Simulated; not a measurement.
# Lu4Si4Al2, PBE: a self-consistent calculation at fixed positions

Program: an electronic-structure code (development build), plane waves with its own PAW datasets. The cell is strained, with displaced atoms. It was generated, and needn't be a real material.

## Input

Lengths are in Å, energies in eV and positions fractional. Keys for the starting density, mixing and convergence are left out.

```yaml
crystal:
  lattice:
    - [0.020263, 5.687509, 4.0673]
    - [4.248584, -2.828366, 2.033184]
    - [4.257378, 2.849961, -2.021122]
  atoms:
    - { symbol: Lu, position: [0.257033, 0.962941, 0.449195] }
    - { symbol: Lu, position: [0.753696, 0.457662, 0.95774] }
    - { symbol: Lu, position: [0.251378, 0.542629, 0.035267] }
    - { symbol: Lu, position: [0.747178, 0.027422, 0.543772] }
    - { symbol: Si, position: [0.402068, 0.11529, 0.888508] }
    - { symbol: Si, position: [0.897441, 0.60945, 0.387143] }
    - { symbol: Si, position: [0.109849, 0.404849, 0.605313] }
    - { symbol: Si, position: [0.601927, 0.885339, 0.105673] }
    - { symbol: Al, position: [0.993097, 0.998882, 0.002039] }
    - { symbol: Al, position: [0.49778, 0.4956, 0.508714] }
kpoints:
  mp_grid: { grid: [3, 4, 4], shift: [0.0, 0.5, 0.0] }
magnetization:
  spin_polarized: false
scf:
  occupations: { method: fermi_dirac }
  lower_state_search: "off"
hamiltonian:
  pseudopotentials: { kind: paw }
  xc: pbe
basis:
  ecutwfc: 420
```

## Result

- Free energy: -62554.6844 eV per cell, -6255.4684 eV per atom (its zero depends on the PAW datasets)
- Energy extrapolated to zero smearing: -62554.6121 eV per cell
- Valence electrons: 122
- k-points at the start of the run: 24
- Spin: not polarised

Electrons near each atom are the smooth valence density's integral over a sphere (radii in Å: Lu 1.40, Si 1.40, Al 1.40). The spheres may overlap, only waves up to 11 Å⁻¹ are summed, and the values aren't ionic charges.

| Atom | Electrons |
|---|---|
| Lu 1 | 22.91 |
| Lu 2 | 22.91 |
| Lu 3 | 22.92 |
| Lu 4 | 22.91 |
| Si 5 | 3.52 |
| Si 6 | 3.50 |
| Si 7 | 3.49 |
| Si 8 | 3.52 |
| Al 9 | 2.13 |
| Al 10 | 2.18 |

Long-wave Fourier components of the smooth valence density, as its integral over the cell times exp(-iG·r), in electrons:

| h k l | d, Å | Re | Im |
|---|---|---|---|
| 1 0 0 | 6.615 | -1.24 | 0.03 |
| 0 0 1 | 5.216 | 0.63 | 0.06 |
| 0 1 0 | 5.213 | 0.35 | 1.48 |
| 1 0 1 | 4.736 | -20.1 | -0.19 |
| 1 -1 0 | 4.714 | -20.3 | 0.62 |
| 0 1 1 | 4.253 | -59.6 | -2.69 |
| 1 1 0 | 3.669 | 11.3 | 0.35 |
| 1 0 -1 | 3.661 | 16.7 | -0.38 |
| 1 1 1 | 3.586 | 0.91 | -0.65 |
| 1 -1 -1 | 3.569 | 0.47 | -0.48 |
| 1 -1 1 | 3.430 | -3.38 | 0.07 |
| 2 0 0 | 3.308 | -69.3 | 2.17 |
| 0 1 -1 | 3.300 | -69.6 | 0.56 |
| 2 0 1 | 3.193 | 0.17 | 0.25 |

This state isn't known to be the ground state.
